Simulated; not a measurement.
# Er2H4, PBE +U: a self-consistent calculation at fixed positions

Program: an electronic-structure code (development build), plane waves with its own PAW datasets. The cell is a known structure type with other elements put in, at an estimated volume. It was generated, and needn't be a real material.

## Input

Lengths are in Å, energies in eV and positions fractional. Keys for the starting density, mixing and convergence are left out.

```yaml
crystal:
  lattice:
    - [0.0, 5.42956538, 5.42956538]
    - [2.71478269, 0.0, 2.71478269]
    - [2.71478269, 2.71478269, 0.0]
  atoms:
    - { symbol: Er, position: [0.0, 0.0, 0.0] }
    - { symbol: Er, position: [0.5, 0.0, 0.0] }
    - { symbol: H, position: [0.125, 0.25, 0.25] }
    - { symbol: H, position: [0.625, 0.25, 0.25] }
    - { symbol: H, position: [0.375, 0.75, 0.75] }
    - { symbol: H, position: [0.875, 0.75, 0.75] }
kpoints:
  mp_grid: { grid: [3, 6, 6], shift: [0.0, 0.0, 0.0] }
magnetization:
  spin_polarized: true
scf:
  occupations: { method: fermi_dirac }
hamiltonian:
  pseudopotentials: { kind: paw }
  xc: pbe
  hubbard:
    projectors: all-electron-ortho-atomic
    sites: [{ species: Er, l: f, u_eff: 3.06 }]
basis:
  ecutwfc: 420
```

## Result

- Free energy: -24240.8043 eV per cell, -4040.1340 eV per atom (its zero depends on the PAW datasets)
- Energy extrapolated to zero smearing: -24240.7217 eV per cell
- Valence electrons: 48
- k-points at the start of the run: 56 (the crystal's symmetry wasn't imposed)
- Spin: collinear
- Total spin moment of the cell: about 5.3 μB

Electrons near each atom are the smooth valence density's integral over a sphere (radii in Å: Er 1.40, H 0.66). The spheres may overlap, only waves up to 11 Å⁻¹ are summed, and the values aren't ionic charges. The spin moments are the program's own, from other spheres that don't overlap.

| Atom | Electrons | Spin moment, μB |
|---|---|---|
| Er 1 | 19.83 | 2.57 |
| Er 2 | 19.83 | 2.57 |
| H 3 | 0.66 | 0.00 |
| H 4 | 0.66 | 0.00 |
| H 5 | 0.66 | 0.00 |
| H 6 | 0.66 | 0.00 |

Long-wave Fourier components of the smooth valence density, as its integral over the cell times exp(-iG·r), in electrons:

| h k l | d, Å | Re | Im |
|---|---|---|---|
| 0 0 1 | 3.135 | 29.7 | 0.00 |
| 0 1 0 | 3.135 | 29.7 | 0.00 |
| 2 0 0 | 3.135 | 29.7 | 0.00 |
| 2 1 1 | 3.135 | 29.7 | 0.00 |
| 0 1 1 | 2.715 | 24.3 | 0.00 |
| 2 0 1 | 2.715 | 24.2 | 0.00 |
| 2 1 0 | 2.715 | 24.2 | 0.00 |
| 2 2 1 | 1.920 | 21.3 | 0.00 |
| 4 1 1 | 1.920 | 21.3 | 0.00 |
| 0 1 -1 | 1.920 | 21.3 | 0.00 |
| 2 0 -1 | 1.920 | 21.3 | 0.00 |
| 2 1 2 | 1.920 | 21.3 | 0.00 |
| 2 -1 0 | 1.920 | 21.3 | 0.00 |
| 0 1 2 | 1.637 | 15.6 | 0.00 |

This state isn't known to be the ground state. An open f shell has many self-consistent states, and a run often ends in a higher one.
